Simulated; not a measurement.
# ScV2O8K3, r2SCAN: a self-consistent calculation at fixed positions

Program: an electronic-structure code (development build), plane waves with its own PAW datasets. The cell matches entry 4331324 of the Crystallography Open Database, at 1.000 times its volume per atom.

## Input

Lengths are in Å, energies in eV and positions fractional. Keys for the starting density, mixing and convergence are left out.

```yaml
crystal:
  lattice:
    - [5.7638, 0.0, 0.0]
    - [-2.8819, 4.9916, 0.0]
    - [0.0, 0.0, 7.4746]
  atoms:
    - { symbol: Sc, position: [0.0, 0.0, 0.5] }
    - { symbol: V, position: [0.6667, 0.3333, 0.74601] }
    - { symbol: V, position: [0.3333, 0.6667, 0.25399] }
    - { symbol: O, position: [0.6667, 0.3333, 0.965] }
    - { symbol: O, position: [0.3333, 0.6667, 0.035] }
    - { symbol: O, position: [0.3402, 0.17011, 0.6665] }
    - { symbol: O, position: [0.82989, 0.17009, 0.6665] }
    - { symbol: O, position: [0.82991, 0.6598, 0.6665] }
    - { symbol: O, position: [0.17011, 0.3402, 0.3335] }
    - { symbol: O, position: [0.17009, 0.82989, 0.3335] }
    - { symbol: O, position: [0.6598, 0.82991, 0.3335] }
    - { symbol: K, position: [0.6667, 0.3333, 0.31028] }
    - { symbol: K, position: [0.3333, 0.6667, 0.68972] }
    - { symbol: K, position: [0.0, 0.0, 0.0] }
kpoints:
  mp_grid: { grid: [4, 4, 3], shift: [0.0, 0.0, 0.5] }
magnetization:
  spin_polarized: false
scf:
  occupations: { method: fermi_dirac }
  lower_state_search: "off"
hamiltonian:
  pseudopotentials: { kind: paw }
  xc: r2scan
basis:
  ecutwfc: 500
```

## Result

- Free energy: -17169.0210 eV per cell, -1226.3586 eV per atom (its zero depends on the PAW datasets)
- Energy extrapolated to zero smearing: -17169.0210 eV per cell
- Valence electrons: 112
- k-points at the start of the run: 17
- Spin: not polarised

Electrons near each atom are the smooth valence density's integral over a sphere (radii in Å: Sc 1.40, V 1.40, O 0.95, K 1.40). The spheres may overlap, only waves up to 11 Å⁻¹ are summed, and the values aren't ionic charges.

| Atom | Electrons |
|---|---|
| Sc 1 | 9.90 |
| V 2 | 14.89 |
| V 3 | 14.89 |
| O 4 | 5.74 |
| O 5 | 5.74 |
| O 6 | 5.76 |
| O 7 | 5.76 |
| O 8 | 5.76 |
| O 9 | 5.76 |
| O 10 | 5.76 |
| O 11 | 5.76 |
| K 12 | 7.88 |
| K 13 | 7.88 |
| K 14 | 7.80 |

Long-wave Fourier components of the smooth valence density, as its integral over the cell times exp(-iG·r), in electrons:

| h k l | d, Å | Re | Im |
|---|---|---|---|
| 0 0 1 | 7.475 | -14.3 | 0.00 |
| 0 1 0 | 4.992 | -2.89 | 0.00 |
| 1 0 0 | 4.992 | -2.89 | 0.00 |
| 1 -1 0 | 4.992 | -2.92 | 0.00 |
| 0 1 1 | 4.151 | 10.8 | 0.00 |
| 0 1 -1 | 4.151 | -23.2 | 0.00 |
| 1 0 1 | 4.151 | -23.2 | 0.00 |
| 1 0 -1 | 4.151 | 10.8 | 0.00 |
| 1 -1 1 | 4.151 | 10.8 | 0.00 |
| 1 -1 -1 | 4.151 | -23.2 | 0.00 |
| 0 0 2 | 3.737 | -20.0 | 0.00 |
| 0 1 2 | 2.992 | 18.4 | 0.00 |
| 0 1 -2 | 2.992 | 15.4 | 0.00 |
| 1 0 2 | 2.992 | 15.4 | 0.00 |

This state isn't known to be the ground state.
